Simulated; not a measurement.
# InHo3N, revPBE +U: a self-consistent calculation at fixed positions

Program: an electronic-structure code (development build), plane waves with its own PAW datasets. The cell is a known structure type with other elements put in, at an estimated volume. It was generated, and needn't be a real material.

## Input

Lengths are in Å, energies in eV and positions fractional. Keys for the starting density, mixing and convergence are left out.

```yaml
crystal:
  lattice:
    - [4.886303, 0.0, 0.0]
    - [0.0, 4.886303, 0.0]
    - [0.0, 0.0, 4.886303]
  atoms:
    - { symbol: In, position: [0.0, 0.0, 0.0] }
    - { symbol: Ho, position: [0.5, 0.5, 0.0], spin: 4.0 }
    - { symbol: Ho, position: [0.0, 0.5, 0.5], spin: -4.0 }
    - { symbol: Ho, position: [0.5, 0.0, 0.5], spin: 4.0 }
    - { symbol: "N", position: [0.5, 0.5, 0.5] }
kpoints:
  mp_grid: { grid: [4, 4, 4], shift: [0.5, 0.5, 0.5] }
magnetization:
  spin_polarized: true
scf:
  occupations: { method: cold, width: 0.0281 }
hamiltonian:
  pseudopotentials: { kind: paw }
  xc: revpbe
  hubbard:
    projectors: all-electron-ortho-atomic
    sites:
      - { species: Ho, l: f, u_eff: 2.83 }
      - { species: "N", l: p, u_eff: 0.0 }
    v: [{ species: [Ho, "N"], l: [f, p], v: 1.5, r_cut: 2.932 }]
basis:
  ecutwfc: 420
```

## Result

- Free energy: -39974.7720 eV per cell, -7994.9544 eV per atom (its zero depends on the PAW datasets)
- Energy extrapolated to zero smearing: -39974.7713 eV per cell
- Valence electrons: 81
- k-points at the start of the run: 32 (the crystal's symmetry wasn't imposed)
- Spin: collinear
- Total spin moment of the cell: about 3.6 μB

Electrons near each atom are the smooth valence density's integral over a sphere (radii in Å: In 1.40, Ho 1.40, N 1.02). The spheres may overlap, only waves up to 11 Å⁻¹ are summed, and the values aren't ionic charges. The spin moments are the program's own, from other spheres that don't overlap.

| Atom | Electrons | Spin moment, μB |
|---|---|---|
| In 1 | 11.52 | -0.01 |
| Ho 2 | 18.86 | 3.65 |
| Ho 3 | 18.86 | -3.67 |
| Ho 4 | 18.86 | 3.65 |
| N 5 | 4.82 | 0.00 |

Long-wave Fourier components of the smooth valence density, as its integral over the cell times exp(-iG·r), in electrons:

| h k l | d, Å | Re | Im |
|---|---|---|---|
| 0 0 1 | 4.886 | -11.2 | 0.00 |
| 0 1 0 | 4.886 | -11.2 | 0.00 |
| 1 0 0 | 4.886 | -11.2 | 0.00 |
| 0 1 1 | 3.455 | -2.32 | 0.00 |
| 0 1 -1 | 3.455 | -2.34 | 0.00 |
| 1 0 1 | 3.455 | -2.32 | 0.00 |
| 1 0 -1 | 3.455 | -2.33 | 0.00 |
| 1 1 0 | 3.455 | -2.33 | 0.00 |
| 1 -1 0 | 3.455 | -2.32 | 0.00 |
| 1 1 1 | 2.821 | 42.5 | 0.00 |
| 1 1 -1 | 2.821 | 42.5 | 0.00 |
| 1 -1 1 | 2.821 | 42.5 | 0.00 |
| 1 -1 -1 | 2.821 | 42.5 | 0.00 |
| 0 0 2 | 2.443 | 43.5 | 0.00 |

A later search on this cell and these settings reached a lower state, so the state above isn't the ground state. An open f shell has many self-consistent states, and a run often ends in a higher one.
